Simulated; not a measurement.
# Ta6In2C4, a composed functional: a self-consistent calculation at fixed positions

Program: an electronic-structure code (development build), plane waves with its own PAW datasets. The cell is a known structure type with other elements put in, then strained and with its atoms displaced. It was generated, and needn't be a real material.

## Input

Lengths are in Å, energies in eV and positions fractional. Keys for the starting density, mixing and convergence are left out.

```yaml
crystal:
  lattice:
    - [3.166607, -0.00405, 0.017755]
    - [-1.586811, 2.74135, -0.024411]
    - [0.109953, -0.111073, 19.471733]
  atoms:
    - { symbol: Ta, position: [0.683816, 0.331145, 0.637234] }
    - { symbol: Ta, position: [0.32312, 0.613398, 0.137026] }
    - { symbol: Ta, position: [0.643999, 0.349304, 0.85982] }
    - { symbol: Ta, position: [0.385301, 0.733156, 0.365146] }
    - { symbol: Ta, position: [0.972511, 0.028745, 0.506463] }
    - { symbol: Ta, position: [0.982614, 0.988605, 0.997924] }
    - { symbol: In, position: [0.016763, 0.03016, 0.758631] }
    - { symbol: In, position: [0.967984, 0.010821, 0.256214] }
    - { symbol: C, position: [0.364753, 0.645172, 0.571856] }
    - { symbol: C, position: [0.648391, 0.340294, 0.06901] }
    - { symbol: C, position: [0.355895, 0.688137, 0.933391] }
    - { symbol: C, position: [0.661999, 0.340947, 0.428129] }
kpoints:
  mp_grid: { grid: [7, 7, 1], shift: [0.0, 0.0, 0.5] }
magnetization:
  spin_polarized: false
scf:
  occupations: { method: fermi_dirac }
  lower_state_search: "off"
hamiltonian:
  pseudopotentials: { kind: paw }
  xc:
    exchange: { pbe: { weight: 1.0, kappa: 0.459, mu: 0.2007 } }
    correlation: { pbe: { weight: 1.0, beta: 0.0836 } }
basis:
  ecutwfc: 420
```

## Result

- Free energy: -71419.4374 eV per cell, -5951.6198 eV per atom (its zero depends on the PAW datasets)
- Energy extrapolated to zero smearing: -71419.3790 eV per cell
- Valence electrons: 120
- k-points at the start of the run: 25
- Spin: not polarised

Electrons near each atom are the smooth valence density's integral over a sphere (radii in Å: Ta 1.40, In 1.40, C 1.06). The spheres may overlap, only waves up to 11 Å⁻¹ are summed, and the values aren't ionic charges.

| Atom | Electrons |
|---|---|
| Ta 1 | 11.34 |
| Ta 2 | 11.31 |
| Ta 3 | 11.39 |
| Ta 4 | 11.49 |
| Ta 5 | 11.44 |
| Ta 6 | 11.46 |
| In 7 | 11.91 |
| In 8 | 11.84 |
| C 9 | 4.07 |
| C 10 | 3.95 |
| C 11 | 3.96 |
| C 12 | 3.93 |

Long-wave Fourier components of the smooth valence density, as its integral over the cell times exp(-iG·r), in electrons:

| h k l | d, Å | Re | Im |
|---|---|---|---|
| 0 0 1 | 19.470 | -0.02 | 0.91 |
| 0 0 2 | 9.735 | 1.99 | 1.51 |
| 0 0 3 | 6.490 | -0.47 | 0.81 |
| 0 0 4 | 4.867 | -0.11 | -5.05 |
| 0 0 5 | 3.894 | 2.72 | 1.65 |
| 0 0 6 | 3.245 | 2.39 | 3.64 |
| 0 0 7 | 2.781 | -0.12 | 4.15 |
| 1 -1 0 | 2.744 | 11.9 | 4.92 |
| 0 1 0 | 2.739 | 9.61 | -2.54 |
| 1 0 0 | 2.739 | 7.13 | 3.41 |
| 1 -1 1 | 2.723 | 16.0 | -1.83 |
| 0 1 -1 | 2.717 | -14.5 | 1.31 |
| 1 0 1 | 2.713 | -8.72 | -1.06 |
| 1 -1 -1 | 2.712 | -10.8 | -2.50 |

This state isn't known to be the ground state.
